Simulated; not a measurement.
# V3B4, r2SCAN: a self-consistent calculation at fixed positions

Program: an electronic-structure code (development build), plane waves with its own PAW datasets. The cell is strained, with displaced atoms. It was generated, and needn't be a real material.

## Input

Lengths are in Å, energies in eV and positions fractional. Keys for the starting density, mixing and convergence are left out.

```yaml
crystal:
  lattice:
    - [-0.028157, 3.167398, 0.008554]
    - [3.040666, -0.027439, 0.040227]
    - [1.417055, 1.551496, -6.726818]
  atoms:
    - { symbol: V, position: [0.001123, 0.081592, 0.978576] }
    - { symbol: V, position: [0.267148, 0.838625, 0.371658] }
    - { symbol: V, position: [0.719348, 0.231363, 0.59592] }
    - { symbol: B, position: [0.372587, 0.408725, 0.131757] }
    - { symbol: B, position: [0.499361, 0.554459, 0.869084] }
    - { symbol: B, position: [0.116108, 0.561912, 0.716864] }
    - { symbol: B, position: [0.836167, 0.414428, 0.288414] }
kpoints:
  mp_grid: { grid: [6, 6, 3], shift: [0.0, 0.5, 0.0] }
magnetization:
  spin_polarized: false
scf:
  occupations: { method: fermi_dirac, width: 0.1179 }
  lower_state_search: "off"
hamiltonian:
  pseudopotentials: { kind: paw }
  xc: r2scan
basis:
  ecutwfc: 500
```

## Result

- Free energy: -9381.0159 eV per cell, -1340.1451 eV per atom (its zero depends on the PAW datasets)
- Energy extrapolated to zero smearing: -9380.9520 eV per cell
- Valence electrons: 51
- k-points at the start of the run: 54
- Spin: not polarised

Electrons near each atom are the smooth valence density's integral over a sphere (radii in Å: V 1.40, B 1.15). The spheres may overlap, only waves up to 11 Å⁻¹ are summed, and the values aren't ionic charges.

| Atom | Electrons |
|---|---|
| V 1 | 12.72 |
| V 2 | 12.79 |
| V 3 | 12.78 |
| B 4 | 3.26 |
| B 5 | 3.29 |
| B 6 | 3.22 |
| B 7 | 3.17 |

Long-wave Fourier components of the smooth valence density, as the integral over the cell of the density times exp(-iG·r), in electrons:

| h k l | d, Å | Re | Im |
|---|---|---|---|
| 0 0 1 | 6.749 | -3.88 | -0.24 |
| 0 0 2 | 3.375 | 8.40 | 3.14 |
| 1 0 0 | 3.087 | 5.41 | -1.02 |
| 1 0 1 | 3.079 | -1.17 | -1.07 |
| 0 1 0 | 2.982 | 7.62 | -5.87 |
| 0 1 1 | 2.949 | 10.5 | -4.18 |
| 1 0 -1 | 2.597 | 15.8 | -2.43 |
| 1 0 2 | 2.583 | 18.2 | 4.87 |
| 0 1 -1 | 2.550 | -5.42 | -0.38 |
| 0 1 2 | 2.488 | -4.36 | -1.56 |
| 0 0 3 | 2.250 | 12.0 | 4.49 |
| 1 -1 0 | 2.213 | -6.39 | 0.23 |
| 1 1 1 | 2.174 | -6.33 | -0.97 |
| 1 -1 1 | 2.112 | 12.4 | 6.55 |

This state isn't known to be the ground state.
